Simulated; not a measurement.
# In4Fe4O12, PBE +U: a self-consistent calculation at fixed positions

Program: an electronic-structure code (development build), plane waves with its own PAW datasets. The cell matches entry 2009424 of the Crystallography Open Database, at 1.041 times its volume per atom.

## Input

Lengths are in Å, energies in eV and positions fractional. Keys for the starting density, mixing and convergence are left out.

```yaml
crystal:
  lattice:
    - [3.37193898, 0.0, 0.0]
    - [-1.68596949, 2.92018835, 0.0]
    - [0.0, 0.0, 24.6789042]
  atoms:
    - { symbol: In, position: [0.0, 0.0, 0.0] }
    - { symbol: In, position: [0.0, 0.0, 0.5] }
    - { symbol: In, position: [0.0, 0.0, 0.25] }
    - { symbol: In, position: [0.0, 0.0, 0.75] }
    - { symbol: Fe, position: [0.66667, 0.33333, 0.125] }
    - { symbol: Fe, position: [0.66667, 0.33333, 0.625] }
    - { symbol: Fe, position: [0.33333, 0.66667, 0.375] }
    - { symbol: Fe, position: [0.33333, 0.66667, 0.875] }
    - { symbol: O, position: [0.66667, 0.33333, 0.0425] }
    - { symbol: O, position: [0.66667, 0.33333, 0.5425] }
    - { symbol: O, position: [0.33333, 0.66667, 0.2925] }
    - { symbol: O, position: [0.33333, 0.66667, 0.7925] }
    - { symbol: O, position: [0.66667, 0.33333, 0.2075] }
    - { symbol: O, position: [0.66667, 0.33333, 0.7075] }
    - { symbol: O, position: [0.33333, 0.66667, 0.4575] }
    - { symbol: O, position: [0.33333, 0.66667, 0.9575] }
    - { symbol: O, position: [0.0, 0.0, 0.125] }
    - { symbol: O, position: [0.0, 0.0, 0.625] }
    - { symbol: O, position: [0.0, 0.0, 0.375] }
    - { symbol: O, position: [0.0, 0.0, 0.875] }
kpoints:
  mp_grid: { grid: [6, 6, 1], shift: [0.0, 0.0, 0.5] }
magnetization:
  spin_polarized: true
scf:
  occupations: { method: gaussian, width: 0.1195 }
hamiltonian:
  pseudopotentials: { kind: paw }
  xc: pbe
  hubbard:
    projectors: all-electron-ortho-atomic
    sites: [{ species: Fe, l: d, u_eff: 2.99 }]
basis:
  ecutwfc: 420
```

## Result

- Free energy: -47114.8050 eV per cell, -2355.7403 eV per atom (its zero depends on the PAW datasets)
- Energy extrapolated to zero smearing: -47114.8050 eV per cell
- Valence electrons: 188
- k-points at the start of the run: 20 (the crystal's symmetry wasn't imposed)
- Spin: collinear
- Total spin moment of the cell: about 0.0 μB

Electrons near each atom are the smooth valence density's integral over a sphere (radii in Å: In 1.40, Fe 1.40, O 0.95). The spheres may overlap, only waves up to 11 Å⁻¹ are summed, and the values aren't ionic charges. The spin moments are the program's own, from other spheres that don't overlap.

| Atom | Electrons | Spin moment, μB |
|---|---|---|
| In 1 | 11.56 | 0.00 |
| In 2 | 11.56 | 0.00 |
| In 3 | 11.56 | 0.00 |
| In 4 | 11.56 | 0.00 |
| Fe 5 | 15.77 | 3.82 |
| Fe 6 | 15.77 | 3.82 |
| Fe 7 | 15.77 | -3.82 |
| Fe 8 | 15.77 | -3.82 |
| O 9 | 5.68 | 0.10 |
| O 10 | 5.68 | 0.10 |
| O 11 | 5.68 | -0.10 |
| O 12 | 5.68 | -0.10 |
| O 13 | 5.68 | 0.10 |
| O 14 | 5.68 | 0.10 |
| O 15 | 5.68 | -0.10 |
| O 16 | 5.68 | -0.10 |
| O 17 | 5.74 | 0.36 |
| O 18 | 5.74 | 0.36 |
| O 19 | 5.74 | -0.36 |
| O 20 | 5.74 | -0.36 |

Long-wave Fourier components of the smooth valence density, as its integral over the cell times exp(-iG·r), in electrons:

| h k l | d, Å | Re | Im |
|---|---|---|---|
| 0 0 4 | 6.170 | -13.9 | 0.00 |
| 0 0 8 | 3.085 | 74.5 | 0.00 |
| 0 1 0 | 2.920 | 7.57 | 0.00 |
| 1 0 0 | 2.920 | 7.57 | 0.00 |
| 1 -1 0 | 2.920 | 7.57 | 0.00 |
| 0 1 2 | 2.842 | -53.0 | 0.00 |
| 0 1 -2 | 2.842 | 53.0 | 0.00 |
| 1 0 2 | 2.842 | 53.0 | 0.00 |
| 1 0 -2 | 2.842 | -53.0 | 0.00 |
| 1 -1 2 | 2.842 | -53.0 | 0.00 |
| 1 -1 -2 | 2.842 | 53.0 | 0.00 |
| 0 1 4 | 2.639 | 23.0 | 0.00 |
| 0 1 -4 | 2.639 | 23.0 | 0.00 |
| 1 0 4 | 2.639 | 23.0 | 0.00 |

This state isn't known to be the ground state.
